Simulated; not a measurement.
# Ni2Ga4Nd2, PBE: a self-consistent calculation at fixed positions

Program: an electronic-structure code (development build), plane waves with its own PAW datasets. The cell is a slab in vacuum. It was generated, and needn't be a real material.

## Input

Lengths are in Å, energies in eV and positions fractional. Keys for the starting density, mixing and convergence are left out.

```yaml
crystal:
  lattice:
    - [4.140359, 0.0, 0.0]
    - [0.044817, 4.252719, 0.0]
    - [0.0, 0.0, 16.137038]
  atoms:
    - { symbol: Ni, position: [0.498358, 0.71878, 0.269272], spin: 2.0 }
    - { symbol: Ni, position: [0.516411, 0.668621, 0.096283], spin: -2.0 }
    - { symbol: Ga, position: [0.500535, 0.19471, 0.182214] }
    - { symbol: Nd, position: [0.01456, 0.180805, 0.036148], spin: 3.0 }
    - { symbol: Nd, position: [0.995468, 0.200275, 0.330686], spin: -3.0 }
    - { symbol: Ga, position: [0.497907, 0.706912, 0.406527] }
    - { symbol: Ga, position: [0.499876, 0.225329, 0.485795] }
    - { symbol: Ga, position: [0.988073, 0.707848, 0.181908] }
  symmetry: { detect: false, time_reversal: true }
kpoints:
  mp_grid: { grid: [4, 4, 1], shift: [0.0, 0.5, 0.0] }
magnetization:
  spin_polarized: true
scf:
  occupations: { method: cold, width: 0.0628 }
  lower_state_search: "off"
hamiltonian:
  pseudopotentials: { kind: paw }
  xc: pbe
basis:
  ecutwfc: 420
```

## Result

- Free energy: -41474.7664 eV per cell, -5184.3458 eV per atom (its zero depends on the PAW datasets)
- Energy extrapolated to zero smearing: -41474.7653 eV per cell
- Valence electrons: 116
- k-points at the start of the run: 8
- Spin: collinear
- Total spin moment of the cell: about -0.1 μB

Electrons near each atom are the smooth valence density's integral over a sphere (radii in Å: Ni 1.38, Ga 1.40, Nd 1.40). The spheres may overlap, only waves up to 11 Å⁻¹ are summed, and the values aren't ionic charges. The spin moments are the program's own, from other spheres that don't overlap.

| Atom | Electrons | Spin moment, μB |
|---|---|---|
| Ni 1 | 17.86 | -0.01 |
| Ni 2 | 17.64 | -0.10 |
| Ga 3 | 12.23 | 0.00 |
| Nd 4 | 11.57 | 3.38 |
| Nd 5 | 11.60 | -3.25 |
| Ga 6 | 12.30 | 0.00 |
| Ga 7 | 11.88 | -0.03 |
| Ga 8 | 12.24 | 0.00 |

Long-wave Fourier components of the smooth valence density, as its integral over the cell times exp(-iG·r), in electrons:

| h k l | d, Å | Re | Im |
|---|---|---|---|
| 0 0 1 | 16.137 | 6.27 | -74.3 |
| 0 0 2 | 8.069 | -5.42 | -12.1 |
| 0 0 3 | 5.379 | -9.76 | -14.6 |
| 0 1 0 | 4.253 | -4.36 | 11.9 |
| 1 0 0 | 4.140 | -34.0 | 1.56 |
| 0 1 1 | 4.112 | 15.6 | 12.0 |
| 0 1 -1 | 4.112 | -20.6 | 2.83 |
| 0 0 4 | 4.034 | 3.26 | -0.81 |
| 1 0 1 | 4.010 | 13.9 | 21.7 |
| 1 0 -1 | 4.010 | 11.0 | -20.0 |
| 0 1 2 | 3.762 | 6.88 | -14.3 |
| 0 1 -2 | 3.762 | -3.07 | -22.1 |
| 1 0 2 | 3.683 | 0.10 | 1.69 |
| 1 0 -2 | 3.683 | -3.21 | -3.01 |

This state isn't known to be the ground state. An open f shell has many self-consistent states, and a run often ends in a higher one.
